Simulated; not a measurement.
# O2Rh2, PBE: a self-consistent calculation at fixed positions

Program: an electronic-structure code (development build), plane waves with its own PAW datasets. The cell is a known structure type with other elements put in, then strained and with its atoms displaced. It was generated, and needn't be a real material.

## Input

Lengths are in Å, energies in eV and positions fractional. Keys for the starting density, mixing and convergence are left out.

```yaml
crystal:
  lattice:
    - [2.976149, 0.004527, 0.00156]
    - [0.004527, 2.965187, -0.002034]
    - [0.002743, -0.003577, 5.222008]
  atoms:
    - { symbol: O, position: [0.997271, 0.010754, 0.253156] }
    - { symbol: O, position: [0.992362, 0.005237, 0.749488] }
    - { symbol: Rh, position: [0.495941, 0.003655, 0.014046] }
    - { symbol: Rh, position: [0.017552, 0.50004, 0.504097] }
kpoints:
  mp_grid: { grid: [6, 6, 4], shift: [0.0, 0.0, 0.0] }
magnetization:
  spin_polarized: false
scf:
  occupations: { method: fermi_dirac, width: 0.0182 }
  lower_state_search: "off"
hamiltonian:
  pseudopotentials: { kind: paw }
  xc: pbe
basis:
  ecutwfc: 420
```

## Result

- Free energy: -13937.3195 eV per cell, -3484.3299 eV per atom (its zero depends on the PAW datasets)
- Energy extrapolated to zero smearing: -13937.3169 eV per cell
- Valence electrons: 46
- k-points at the start of the run: 76
- Spin: not polarised

Electrons near each atom are the smooth valence density's integral over a sphere (radii in Å: O 0.95, Rh 1.40). The spheres may overlap, only waves up to 11 Å⁻¹ are summed, and the values aren't ionic charges.

| Atom | Electrons |
|---|---|
| O 1 | 5.83 |
| O 2 | 5.78 |
| Rh 3 | 16.67 |
| Rh 4 | 16.73 |

Long-wave Fourier components of the smooth valence density, as its integral over the cell times exp(-iG·r), in electrons:

| h k l | d, Å | Re | Im |
|---|---|---|---|
| 0 0 1 | 5.222 | -0.17 | -0.88 |
| 1 0 0 | 2.976 | 8.49 | -1.14 |
| 0 1 0 | 2.965 | 8.53 | -0.67 |
| 0 0 2 | 2.611 | 10.7 | -2.01 |
| 1 0 1 | 2.587 | -18.7 | 1.83 |
| 1 0 -1 | 2.584 | -18.4 | -0.29 |
| 0 1 -1 | 2.580 | 18.5 | 0.83 |
| 0 1 1 | 2.577 | 18.2 | -1.24 |
| 1 1 0 | 2.104 | -8.01 | 0.66 |
| 1 -1 0 | 2.097 | -7.98 | 0.97 |
| 1 0 2 | 1.964 | -5.88 | -0.15 |
| 1 0 -2 | 1.962 | -5.73 | -1.99 |
| 0 1 -2 | 1.961 | -5.93 | 0.87 |
| 0 1 2 | 1.958 | -5.95 | -0.58 |

This state isn't known to be the ground state.
